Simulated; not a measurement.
# RbPb, r2SCAN: a self-consistent calculation at fixed positions

Program: an electronic-structure code (development build), plane waves with its own PAW datasets. The cell is a known structure type with other elements put in, at an estimated volume. It was generated, and needn't be a real material.

## Input

Lengths are in Å, energies in eV and positions fractional. Keys for the starting density, mixing and convergence are left out.

```yaml
crystal:
  lattice:
    - [0.0, 3.461854, 3.461854]
    - [3.461854, 0.0, 3.461854]
    - [3.461854, 3.461854, 0.0]
  atoms:
    - { symbol: Rb, position: [0.0, 0.0, 0.0] }
    - { symbol: Pb, position: [0.5, 0.5, 0.5] }
kpoints:
  mp_grid: { grid: [5, 5, 5], shift: [0.0, 0.0, 0.0] }
magnetization:
  spin_polarized: false
scf:
  occupations: { method: cold, width: 0.0108 }
  lower_state_search: "off"
hamiltonian:
  pseudopotentials: { kind: paw }
  xc: r2scan
basis:
  ecutwfc: 500
```

## Result

- Free energy: -15197.7251 eV per cell, -7598.8626 eV per atom (its zero depends on the PAW datasets)
- Energy extrapolated to zero smearing: -15197.7249 eV per cell
- Valence electrons: 23
- k-points at the start of the run: 10
- Spin: not polarised

Electrons near each atom are the smooth valence density's integral over a sphere (radii in Å: Rb 1.40, Pb 1.40). The spheres may overlap, only waves up to 11 Å⁻¹ are summed, and the values aren't ionic charges.

| Atom | Electrons |
|---|---|
| Rb 1 | 7.52 |
| Pb 2 | 11.97 |

Long-wave Fourier components of the smooth valence density, as the integral over the cell of the density times exp(-iG·r), in electrons:

| h k l | d, Å | Re | Im |
|---|---|---|---|
| 0 1 0 | 3.997 | -3.97 | 0.00 |
| 1 0 0 | 3.997 | -3.97 | 0.00 |
| 1 1 1 | 3.997 | -3.97 | 0.00 |
| 0 0 1 | 3.997 | -3.97 | 0.00 |
| 0 1 1 | 3.462 | 13.4 | 0.00 |
| 1 0 1 | 3.462 | 13.4 | 0.00 |
| 1 1 0 | 3.462 | 13.4 | 0.00 |
| 0 1 -1 | 2.448 | 8.91 | 0.00 |
| 1 0 -1 | 2.448 | 8.91 | 0.00 |
| 1 1 2 | 2.448 | 8.91 | 0.00 |
| 1 2 1 | 2.448 | 8.91 | 0.00 |
| 1 -1 0 | 2.448 | 8.91 | 0.00 |
| 2 1 1 | 2.448 | 8.91 | 0.00 |
| 0 1 2 | 2.088 | -2.48 | 0.00 |

This state isn't known to be the ground state.
